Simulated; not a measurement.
# Zn6Sb2, HSE06: a self-consistent calculation at fixed positions

Program: an electronic-structure code (development build), plane waves with its own PAW datasets. The cell is a known structure type with other elements put in, then strained and with its atoms displaced. It was generated, and needn't be a real material.

## Input

Lengths are in Å, energies in eV and positions fractional. Keys for the starting density, mixing and convergence are left out.

```yaml
crystal:
  lattice:
    - [4.995923, 0.087139, 0.145401]
    - [0.087139, 5.018259, -0.17118]
    - [0.145401, -0.17118, 4.957643]
  atoms:
    - { symbol: Zn, position: [0.245165, 0.941897, 0.482417] }
    - { symbol: Zn, position: [0.503075, 0.724987, 0.950903] }
    - { symbol: Zn, position: [0.719487, 0.036947, 0.487632] }
    - { symbol: Zn, position: [0.539827, 0.269124, 0.002166] }
    - { symbol: Zn, position: [0.987494, 0.502693, 0.763531] }
    - { symbol: Zn, position: [0.997142, 0.48142, 0.225825] }
    - { symbol: Sb, position: [0.050754, 0.056816, 0.037978] }
    - { symbol: Sb, position: [0.526171, 0.445921, 0.454796] }
kpoints:
  mp_grid: { grid: [2, 2, 2], shift: [0, 0, 0] }
magnetization:
  spin_polarized: false
scf:
  occupations: { method: fermi_dirac }
hamiltonian:
  pseudopotentials: { kind: paw }
  xc: hse06
basis:
  ecutwfc: 420
```

## Result

The hybrid ran on the mesh above. Its free energy and density were then corrected to a 4×4×4 mesh, by adding the change that a PBE run showed between the two meshes.

- Free energy: -32885.4628 eV per cell, -4110.6828 eV per atom (its zero depends on the PAW datasets)
- Valence electrons: 102
- k-points at the start of the run: 8
- Spin: not polarised

Electrons near each atom are the smooth valence density's integral over a sphere (radii in Å: Zn 1.40, Sb 1.40). The spheres may overlap, only waves up to 11 Å⁻¹ are summed, and the values aren't ionic charges.

| Atom | Electrons |
|---|---|
| Zn 1 | 11.43 |
| Zn 2 | 11.40 |
| Zn 3 | 11.64 |
| Zn 4 | 11.70 |
| Zn 5 | 11.42 |
| Zn 6 | 11.80 |
| Sb 7 | 13.48 |
| Sb 8 | 13.49 |

Long-wave Fourier components of the smooth valence density, as its integral over the cell times exp(-iG·r), in electrons:

| h k l | d, Å | Re | Im |
|---|---|---|---|
| 0 1 0 | 5.007 | -3.81 | -7.99 |
| 1 0 0 | 4.987 | -1.80 | 1.78 |
| 0 0 1 | 4.942 | 2.20 | -5.08 |
| 0 1 -1 | 3.647 | 1.98 | -0.21 |
| 1 0 1 | 3.621 | 3.75 | -4.01 |
| 1 1 0 | 3.602 | 8.07 | -6.24 |
| 1 -1 0 | 3.468 | -5.83 | -4.76 |
| 1 0 -1 | 3.409 | 5.73 | 0.06 |
| 0 1 1 | 3.400 | -9.51 | -3.64 |
| 1 -1 1 | 2.968 | 3.31 | 1.02 |
| 1 1 -1 | 2.921 | -3.95 | -3.50 |
| 1 1 1 | 2.901 | -2.05 | -11.8 |
| 1 -1 -1 | 2.725 | 7.67 | 6.97 |
| 0 2 0 | 2.503 | 24.4 | 2.43 |

This state isn't known to be the ground state.
